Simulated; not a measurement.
# Al2Ag2Te4, a composed functional: a self-consistent calculation at fixed positions

Program: an electronic-structure code (development build), plane waves with its own PAW datasets. The cell is strained, with displaced atoms. It was generated, and needn't be a real material.

## Input

Lengths are in Å, energies in eV and positions fractional. Keys for the starting density, mixing and convergence are left out.

```yaml
crystal:
  lattice:
    - [-0.0392, 6.386004, -0.040653]
    - [6.351985, -0.0392, 0.010687]
    - [3.146352, 3.211595, -5.941965]
  atoms:
    - { symbol: Al, position: [0.500488, 0.530207, 0.973109] }
    - { symbol: Al, position: [0.27868, 0.698443, 0.491757] }
    - { symbol: Ag, position: [0.018803, 0.028533, 0.993311] }
    - { symbol: Ag, position: [0.662065, 0.137887, 0.573277] }
    - { symbol: Te, position: [0.398475, 0.438936, 0.745479] }
    - { symbol: Te, position: [0.652034, 0.102665, 0.269042] }
    - { symbol: Te, position: [0.868236, 0.890378, 0.759307] }
    - { symbol: Te, position: [0.142243, 0.680929, 0.21095] }
kpoints:
  mp_grid: { grid: [2, 2, 2], shift: [0, 0, 0] }
magnetization:
  spin_polarized: false
scf:
  occupations: { method: fermi_dirac }
hamiltonian:
  pseudopotentials: { kind: paw }
  xc: { exchange: pbe, correlation: pbe, exx: { coeff: 0.349 } }
basis:
  ecutwfc: 420
```

## Result

The hybrid ran on the mesh above. Its free energy and density were then corrected to a 3×3×3 mesh, by adding the change that a PBE run showed between the two meshes.

- Free energy: -44205.5062 eV per cell, -5525.6883 eV per atom (its zero depends on the PAW datasets)
- Valence electrons: 108
- k-points at the start of the run: 8
- Spin: not polarised

Electrons near each atom are the smooth valence density's integral over a sphere (radii in Å: Al 1.40, Ag 1.40, Te 1.40). The spheres may overlap, only waves up to 11 Å⁻¹ are summed, and the values aren't ionic charges.

| Atom | Electrons |
|---|---|
| Al 1 | 2.09 |
| Al 2 | 2.00 |
| Ag 3 | 18.28 |
| Ag 4 | 18.35 |
| Te 5 | 14.45 |
| Te 6 | 14.29 |
| Te 7 | 14.28 |
| Te 8 | 14.24 |

Long-wave Fourier components of the smooth valence density, as the integral over the cell of the density times exp(-iG·r), in electrons:

| h k l | d, Å | Re | Im |
|---|---|---|---|
| 0 0 1 | 5.927 | 3.85 | 8.83 |
| 1 0 1 | 5.652 | 19.3 | -21.7 |
| 0 1 0 | 5.606 | 28.1 | -6.04 |
| 1 0 0 | 5.592 | 4.73 | 13.0 |
| 0 1 1 | 5.591 | 9.94 | 9.65 |
| 1 -1 0 | 4.531 | 0.69 | 9.83 |
| 1 1 1 | 4.476 | 5.48 | -12.3 |
| 1 -1 1 | 3.619 | 22.8 | 34.2 |
| 1 1 2 | 3.583 | 19.2 | -39.6 |
| 1 -1 -1 | 3.580 | 31.6 | -38.4 |
| 1 1 0 | 3.560 | 30.6 | 49.4 |
| 1 0 2 | 3.379 | 12.3 | 5.85 |
| 0 1 -1 | 3.360 | -1.13 | 11.2 |
| 0 1 2 | 3.350 | 12.2 | -13.6 |

This state isn't known to be the ground state.
